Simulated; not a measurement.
# TaP, r2SCAN: a self-consistent calculation at fixed positions

Program: an electronic-structure code (development build), plane waves with its own PAW datasets. The cell is a known structure type with other elements put in, then strained and with its atoms displaced. It was generated, and needn't be a real material.

## Input

Lengths are in Å, energies in eV and positions fractional. Keys for the starting density, mixing and convergence are left out.

```yaml
crystal:
  lattice:
    - [0.020721, 2.557746, 2.504625]
    - [2.465949, 0.023146, 2.5022]
    - [2.441816, 2.531189, 0.047278]
  atoms:
    - { symbol: Ta, position: [0.913246, 0.998497, 0.044173] }
    - { symbol: P, position: [0.515008, 0.455491, 0.479478] }
kpoints:
  mp_grid: { grid: [6, 6, 6], shift: [0.0, 0.5, 0.5] }
magnetization:
  spin_polarized: false
scf:
  occupations: { method: fermi_dirac }
  lower_state_search: "off"
hamiltonian:
  pseudopotentials: { kind: paw }
  xc: r2scan
basis:
  ecutwfc: 500
```

## Result

- Free energy: -10703.8264 eV per cell, -5351.9132 eV per atom (its zero depends on the PAW datasets)
- Energy extrapolated to zero smearing: -10703.8147 eV per cell
- Valence electrons: 18
- k-points at the start of the run: 108
- Spin: not polarised

Electrons near each atom are the smooth valence density's integral over a sphere (radii in Å: Ta 1.40, P 1.39). The spheres may overlap, only waves up to 11 Å⁻¹ are summed, and the values aren't ionic charges.

| Atom | Electrons |
|---|---|
| Ta 1 | 11.59 |
| P 2 | 5.49 |

Long-wave Fourier components of the smooth valence density, as the integral over the cell of the density times exp(-iG·r), in electrons:

| h k l | d, Å | Re | Im |
|---|---|---|---|
| 1 1 1 | 2.904 | 4.47 | 1.19 |
| 1 0 0 | 2.871 | 3.65 | 3.51 |
| 0 1 0 | 2.869 | 4.64 | -0.46 |
| 0 0 1 | 2.831 | 4.28 | -1.96 |
| 1 0 1 | 2.533 | 6.25 | 1.44 |
| 1 1 0 | 2.479 | 5.37 | 2.87 |
| 0 1 1 | 2.443 | 5.65 | -0.90 |
| 2 1 1 | 1.789 | 1.92 | 1.96 |
| 1 -1 0 | 1.760 | 2.21 | 1.23 |
| 1 1 2 | 1.757 | 2.52 | 0.04 |
| 1 2 1 | 1.756 | 2.37 | 0.73 |
| 0 1 -1 | 1.754 | 2.47 | 0.71 |
| 1 0 -1 | 1.724 | 1.62 | 1.70 |
| 2 1 2 | 1.529 | 1.68 | 0.93 |

This state isn't known to be the ground state.
